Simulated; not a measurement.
# LaI2Ca3NP, r2SCAN: a self-consistent calculation at fixed positions

Program: an electronic-structure code (development build), plane waves with its own PAW datasets. The cell is a stack of two films. It was generated, and needn't be a real material.

## Input

Lengths are in Å, energies in eV and positions fractional. Keys for the starting density, mixing and convergence are left out.

```yaml
crystal:
  lattice:
    - [4.258891, -0.019044, 0.009176]
    - [0.019044, -4.261596, -0.002599]
    - [0.025551, 0.007237, 12.082534]
  atoms:
    - { symbol: La, position: [0.266638, 0.957856, 0.241267] }
    - { symbol: I, position: [0.762984, 0.471116, 0.368108] }
    - { symbol: I, position: [0.781064, 0.481139, 0.101698] }
    - { symbol: Ca, position: [0.40388, 0.516189, 0.629313] }
    - { symbol: Ca, position: [0.936251, 0.529861, 0.865601] }
    - { symbol: Ca, position: [0.894319, 0.023884, 0.63797] }
    - { symbol: "N", position: [0.905888, 0.506384, 0.629123] }
    - { symbol: P, position: [0.402385, 0.012992, 0.863933] }
kpoints:
  mp_grid: { grid: [4, 4, 2], shift: [0.5, 0.0, 0.0] }
magnetization:
  spin_polarized: false
scf:
  occupations: { method: fermi_dirac, width: 0.0599 }
  lower_state_search: "off"
hamiltonian:
  pseudopotentials: { kind: paw }
  xc: r2scan
basis:
  ecutwfc: 500
```

## Result

- Free energy: -27935.8679 eV per cell, -3491.9835 eV per atom (its zero depends on the PAW datasets)
- Energy extrapolated to zero smearing: -27935.8463 eV per cell
- Valence electrons: 85
- k-points at the start of the run: 16
- Spin: not polarised

Electrons near each atom are the smooth valence density's integral over a sphere (radii in Å: La 1.40, I 1.40, Ca 1.40, N 1.02, P 1.39). The spheres may overlap, only waves up to 11 Å⁻¹ are summed, and the values aren't ionic charges.

| Atom | Electrons |
|---|---|
| La 1 | 8.15 |
| I 2 | 15.16 |
| I 3 | 15.18 |
| Ca 4 | 8.88 |
| Ca 5 | 8.45 |
| Ca 6 | 8.89 |
| N 7 | 4.98 |
| P 8 | 4.29 |

Long-wave Fourier components of the smooth valence density, as its integral over the cell times exp(-iG·r), in electrons:

| h k l | d, Å | Re | Im |
|---|---|---|---|
| 0 0 1 | 12.082 | -3.97 | -3.41 |
| 0 0 2 | 6.041 | -8.86 | -9.28 |
| 0 1 0 | 4.261 | -27.9 | -1.29 |
| 1 0 0 | 4.259 | 10.4 | 23.1 |
| 0 0 3 | 4.027 | 11.1 | 3.09 |
| 1 0 1 | 4.022 | 9.42 | 3.97 |
| 0 1 -1 | 4.020 | 1.21 | -3.81 |
| 0 1 1 | 4.017 | -2.03 | 6.17 |
| 1 0 -1 | 4.011 | -6.13 | -4.03 |
| 1 0 2 | 3.488 | 0.43 | 5.94 |
| 0 1 -2 | 3.484 | -7.05 | -1.25 |
| 0 1 2 | 3.480 | -7.38 | -1.77 |
| 1 0 -2 | 3.474 | -0.38 | 7.08 |
| 1 1 0 | 3.026 | 0.64 | -22.7 |

This state isn't known to be the ground state.
